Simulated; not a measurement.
# K2S9Ce2Si2, PBE: a self-consistent calculation at fixed positions

Program: an electronic-structure code (development build), plane waves with its own PAW datasets. The cell is a crystal's, with a point defect. It was generated, and needn't be a real material.

## Input

Lengths are in Å, energies in eV and positions fractional. Keys for the starting density, mixing and convergence are left out.

```yaml
crystal:
  lattice:
    - [6.641302, -0.005169, 0.007196]
    - [-0.005225, 6.727931, -0.007114]
    - [-2.653364, -0.006859, 8.443992]
  atoms:
    - { symbol: K, position: [0.731336, 0.244126, 0.948416] }
    - { symbol: K, position: [0.293253, 0.747557, 0.078703] }
    - { symbol: S, position: [0.026136, 0.004822, 0.260759] }
    - { symbol: S, position: [0.028255, 0.502795, 0.730933] }
    - { symbol: S, position: [0.99965, 0.001256, 0.739398] }
    - { symbol: S, position: [0.014198, 0.502622, 0.280426] }
    - { symbol: Ce, position: [0.782603, 0.22384, 0.441616] }
    - { symbol: Ce, position: [0.220402, 0.754593, 0.550431] }
    - { symbol: Si, position: [0.225337, 0.245583, 0.326803] }
    - { symbol: Si, position: [0.798274, 0.767628, 0.660971] }
    - { symbol: S, position: [0.41867, 0.2624, 0.15037] }
    - { symbol: S, position: [0.584397, 0.7447, 0.822812] }
    - { symbol: S, position: [0.380758, 0.273959, 0.575189] }
    - { symbol: S, position: [0.592083, 0.757205, 0.429659] }
    - { symbol: S, position: [0.714005, 0.711435, 0.239983] }
kpoints:
  mp_grid: { grid: [3, 3, 2], shift: [0.5, 0.0, 0.5] }
magnetization:
  spin_polarized: false
scf:
  occupations: { method: fermi_dirac }
  lower_state_search: "off"
hamiltonian:
  pseudopotentials: { kind: paw }
  xc: pbe
total_charge: 1
basis:
  ecutwfc: 420
```

## Result

- Free energy: -25638.6207 eV per cell, -1709.2414 eV per atom (its zero depends on the PAW datasets)
- Energy extrapolated to zero smearing: -25638.3446 eV per cell
- Valence electrons: 103
- k-points at the start of the run: 9
- Spin: not polarised

Electrons near each atom are the smooth valence density's integral over a sphere (radii in Å: K 1.40, S 1.32, Ce 1.40, Si 1.40). The spheres may overlap, only waves up to 11 Å⁻¹ are summed, and the values aren't ionic charges.

| Atom | Electrons |
|---|---|
| K 1 | 7.80 |
| K 2 | 7.86 |
| S 3 | 5.47 |
| S 4 | 5.25 |
| S 5 | 5.43 |
| S 6 | 5.45 |
| Ce 7 | 9.13 |
| Ce 8 | 9.18 |
| Si 9 | 3.99 |
| Si 10 | 3.94 |
| S 11 | 5.24 |
| S 12 | 5.24 |
| S 13 | 5.31 |
| S 14 | 5.58 |
| S 15 | 5.35 |

Long-wave Fourier components of the smooth valence density, as its integral over the cell times exp(-iG·r), in electrons:

| h k l | d, Å | Re | Im |
|---|---|---|---|
| 0 0 1 | 8.447 | -14.0 | -6.54 |
| 0 1 0 | 6.728 | 0.04 | 4.96 |
| 1 0 0 | 6.338 | 4.17 | 2.02 |
| 1 0 -1 | 6.003 | -4.51 | -0.17 |
| 0 1 -1 | 5.268 | 3.40 | -1.91 |
| 0 1 1 | 5.257 | -4.59 | -0.62 |
| 1 -1 0 | 4.618 | -8.82 | 3.79 |
| 1 1 0 | 4.609 | 11.5 | -0.45 |
| 1 -1 -1 | 4.480 | -0.84 | 1.16 |
| 1 1 -1 | 4.478 | 5.13 | -3.49 |
| 1 0 1 | 4.469 | -6.99 | 2.98 |
| 0 0 2 | 4.223 | -1.03 | -2.03 |
| 1 0 -2 | 4.130 | 6.22 | -3.60 |
| 1 -1 1 | 3.727 | -3.54 | -2.91 |

This state isn't known to be the ground state.
